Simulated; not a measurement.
# Mo, a composed functional: a self-consistent calculation at fixed positions

Program: an electronic-structure code (development build), plane waves with its own PAW datasets. The cell matches entry 9011606 of the Crystallography Open Database, at 0.964 times its volume per atom.

## Input

Lengths are in Å, energies in eV and positions fractional. Keys for the starting density, mixing and convergence are left out.

```yaml
crystal:
  lattice:
    - [-1.54870579, 1.54870579, 1.54870579]
    - [1.54870579, -1.54870579, 1.54870579]
    - [1.54870579, 1.54870579, -1.54870579]
  atoms:
    - { symbol: Mo, position: [0.0, 0.0, 0.0] }
kpoints:
  mp_grid: { grid: [8, 8, 8], shift: [0.5, 0.5, 0.5] }
magnetization:
  spin_polarized: false
scf:
  occupations: { method: gaussian, width: 0.0173 }
  lower_state_search: "off"
hamiltonian:
  pseudopotentials: { kind: paw }
  xc: { exchange: r2scan, correlation: pbesol }
basis:
  ecutwfc: 500
```

## Result

- Free energy: -4974.6978 eV per cell, -4974.6978 eV per atom (its zero depends on the PAW datasets)
- Energy extrapolated to zero smearing: -4974.6976 eV per cell
- Valence electrons: 14
- k-points at the start of the run: 26
- Spin: not polarised

Electrons near each atom are the smooth valence density's integral over a sphere (radii in Å: Mo 1.40). The spheres may overlap, only waves up to 11 Å⁻¹ are summed, and the values aren't ionic charges.

| Atom | Electrons |
|---|---|
| Mo 1 | 13.02 |

Long-wave Fourier components of the smooth valence density, as its integral over the cell times exp(-iG·r), in electrons:

| h k l | d, Å | Re | Im |
|---|---|---|---|
| 1 0 0 | 2.190 | 5.05 | 0.00 |
| 0 0 1 | 2.190 | 5.05 | 0.00 |
| 0 1 0 | 2.190 | 5.05 | 0.00 |
| 0 1 -1 | 2.190 | 5.05 | 0.00 |
| 1 0 -1 | 2.190 | 5.05 | 0.00 |
| 1 -1 0 | 2.190 | 5.05 | 0.00 |
| 1 1 -1 | 1.549 | 2.36 | 0.00 |
| 1 -1 1 | 1.549 | 2.36 | 0.00 |
| 1 -1 -1 | 1.549 | 2.36 | 0.00 |
| 1 0 1 | 1.264 | 1.19 | 0.00 |
| 0 1 1 | 1.264 | 1.19 | 0.00 |
| 0 1 -2 | 1.264 | 1.19 | 0.00 |
| 0 2 -1 | 1.264 | 1.19 | 0.00 |
| 1 1 0 | 1.264 | 1.19 | 0.00 |

This state isn't known to be the ground state.
